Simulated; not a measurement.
# ReBa2O6Ca, a composed functional: a self-consistent calculation at fixed positions

Program: an electronic-structure code (development build), plane waves with its own PAW datasets. The cell is a slab in vacuum. It was generated, and needn't be a real material.

## Input

Lengths are in Å, energies in eV and positions fractional. Keys for the starting density, mixing and convergence are left out.

```yaml
crystal:
  lattice:
    - [5.901187, 0.0, 0.0]
    - [2.948413, -5.132215, 0.0]
    - [0.0, 0.0, 20.88375706]
  atoms:
    - { symbol: Re, position: [0.028438, 0.037421, 0.40701489] }
    - { symbol: Ba, position: [0.030846, 0.053334, 0.58146354] }
    - { symbol: Ba, position: [0.357745, 0.371146, 0.4656785] }
    - { symbol: O, position: [0.325252, 0.871953, 0.4666602] }
    - { symbol: O, position: [0.85647, 0.884915, 0.45725897] }
    - { symbol: O, position: [0.074321, 0.543103, 0.58148528] }
    - { symbol: O, position: [0.55398, 0.517573, 0.59298511] }
    - { symbol: O, position: [0.888731, 0.343119, 0.46087802] }
    - { symbol: O, position: [0.512868, 0.05956, 0.58614106] }
    - { symbol: Ca, position: [0.710153, 0.708049, 0.52451536] }
kpoints:
  mp_grid: { grid: [4, 4, 1], shift: [0.0, 0.5, 0.0] }
magnetization:
  spin_polarized: false
scf:
  occupations: { method: gaussian, width: 0.0149 }
  lower_state_search: "off"
hamiltonian:
  pseudopotentials: { kind: paw }
  xc:
    exchange: { pbe: { weight: 1.0, kappa: 1.2, mu: 0.1674 } }
    correlation: lyp
efield:
  axis: 3
  dipole_correction: true
  amplitude: 0.027
basis:
  ecutwfc: 420
```

## Result

- Free energy: -27766.3057 eV per cell, -2776.6306 eV per atom (its zero depends on the PAW datasets)
- Energy extrapolated to zero smearing: -27766.3030 eV per cell
- Valence electrons: 81
- k-points at the start of the run: 8
- Spin: not polarised

Electrons near each atom are the smooth valence density's integral over a sphere (radii in Å: Re 1.40, Ba 1.40, O 0.95, Ca 1.40). The spheres may overlap, only waves up to 11 Å⁻¹ are summed, and the values aren't ionic charges.

| Atom | Electrons |
|---|---|
| Re 1 | 13.72 |
| Ba 2 | 7.32 |
| Ba 3 | 7.34 |
| O 4 | 5.60 |
| O 5 | 5.61 |
| O 6 | 5.39 |
| O 7 | 5.35 |
| O 8 | 5.62 |
| O 9 | 5.38 |
| Ca 10 | 8.89 |

Long-wave Fourier components of the smooth valence density, as the integral over the cell of the density times exp(-iG·r), in electrons:

| h k l | d, Å | Re | Im |
|---|---|---|---|
| 0 0 1 | 20.884 | -72.7 | 1.18 |
| 0 0 2 | 10.442 | 50.9 | -1.52 |
| 0 0 3 | 6.961 | -23.7 | 0.22 |
| 0 0 4 | 5.221 | -0.52 | 3.06 |
| 0 1 0 | 5.132 | 10.2 | 1.18 |
| 1 0 0 | 5.117 | 11.2 | 2.01 |
| 1 1 0 | 5.115 | 6.59 | -6.86 |
| 0 1 1 | 4.984 | -10.2 | -8.87 |
| 0 1 -1 | 4.984 | -6.39 | 5.11 |
| 1 0 1 | 4.970 | -11.0 | -9.93 |
| 1 0 -1 | 4.970 | -7.53 | 5.20 |
| 1 1 1 | 4.968 | -6.44 | -0.32 |
| 1 1 -1 | 4.968 | -2.50 | 12.4 |
| 0 1 2 | 4.606 | 6.77 | 15.0 |

This state isn't known to be the ground state.
